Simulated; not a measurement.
# V5Se8Zn, PBE: a self-consistent calculation at fixed positions

Program: an electronic-structure code (development build), plane waves with its own PAW datasets. The cell is a known structure type with other elements put in, at an estimated volume. It was generated, and needn't be a real material.

## Input

Lengths are in Å, energies in eV and positions fractional. Keys for the starting density, mixing and convergence are left out.

```yaml
crystal:
  lattice:
    - [0.0, 3.375947, 0.0]
    - [8.939596, -1.687973, 0.0]
    - [2.102661, 0.0, -8.41454]
  atoms:
    - { symbol: V, position: [0.5, 0.0, 0.5] }
    - { symbol: Se, position: [0.2583, 0.5166, 0.6582] }
    - { symbol: Se, position: [0.7417, 0.4834, 0.3418] }
    - { symbol: Se, position: [0.5849, 0.1698, 0.6849] }
    - { symbol: Se, position: [0.4151, 0.8302, 0.3151] }
    - { symbol: V, position: [0.149, 0.298, 0.5045] }
    - { symbol: V, position: [0.851, 0.702, 0.4955] }
    - { symbol: Zn, position: [0.0, 0.0, 0.0] }
    - { symbol: Se, position: [0.6595, 0.319, 0.9979] }
    - { symbol: Se, position: [0.3405, 0.681, 0.0021] }
    - { symbol: V, position: [0.79, 0.58, 0.8521] }
    - { symbol: V, position: [0.21, 0.42, 0.1479] }
    - { symbol: Se, position: [0.9278, 0.8556, 0.6822] }
    - { symbol: Se, position: [0.0722, 0.1444, 0.3178] }
kpoints:
  mp_grid: { grid: [5, 2, 2], shift: [0.5, 0.0, 0.0] }
magnetization:
  spin_polarized: false
scf:
  occupations: { method: fermi_dirac }
  lower_state_search: "off"
hamiltonian:
  pseudopotentials: { kind: paw }
  xc: pbe
basis:
  ecutwfc: 420
```

## Result

- Free energy: -61641.9335 eV per cell, -4402.9952 eV per atom (its zero depends on the PAW datasets)
- Energy extrapolated to zero smearing: -61641.7361 eV per cell
- Valence electrons: 205
- k-points at the start of the run: 12
- Spin: not polarised

Electrons near each atom are the smooth valence density's integral over a sphere (radii in Å: V 1.40, Se 1.40, Zn 1.40). The spheres may overlap, only waves up to 11 Å⁻¹ are summed, and the values aren't ionic charges.

| Atom | Electrons |
|---|---|
| V 1 | 12.53 |
| Se 2 | 15.25 |
| Se 3 | 15.25 |
| Se 4 | 15.21 |
| Se 5 | 15.21 |
| V 6 | 12.50 |
| V 7 | 12.50 |
| Zn 8 | 10.85 |
| Se 9 | 15.21 |
| Se 10 | 15.21 |
| V 11 | 12.49 |
| V 12 | 12.49 |
| Se 13 | 15.29 |
| Se 14 | 15.29 |

Long-wave Fourier components of the smooth valence density, as its integral over the cell times exp(-iG·r), in electrons:

| h k l | d, Å | Re | Im |
|---|---|---|---|
| 0 1 0 | 8.673 | -14.6 | 0.00 |
| 0 0 1 | 8.415 | -21.2 | 0.00 |
| 0 1 1 | 6.938 | -23.7 | 0.00 |
| 0 1 -1 | 5.418 | -7.11 | 0.00 |
| 0 2 0 | 4.337 | 2.58 | 0.00 |
| 0 2 1 | 4.303 | 15.4 | 0.00 |
| 0 0 2 | 4.207 | 15.1 | 0.00 |
| 0 1 2 | 4.207 | -9.10 | 0.00 |
| 0 2 -1 | 3.523 | -13.1 | 0.00 |
| 0 1 -2 | 3.470 | 7.24 | 0.00 |
| 0 2 2 | 3.469 | 1.18 | 0.00 |
| 1 0 0 | 3.314 | 2.13 | 0.00 |
| 1 -1 0 | 3.314 | 2.13 | 0.00 |
| 1 0 1 | 3.133 | -16.3 | 0.00 |

This state isn't known to be the ground state.
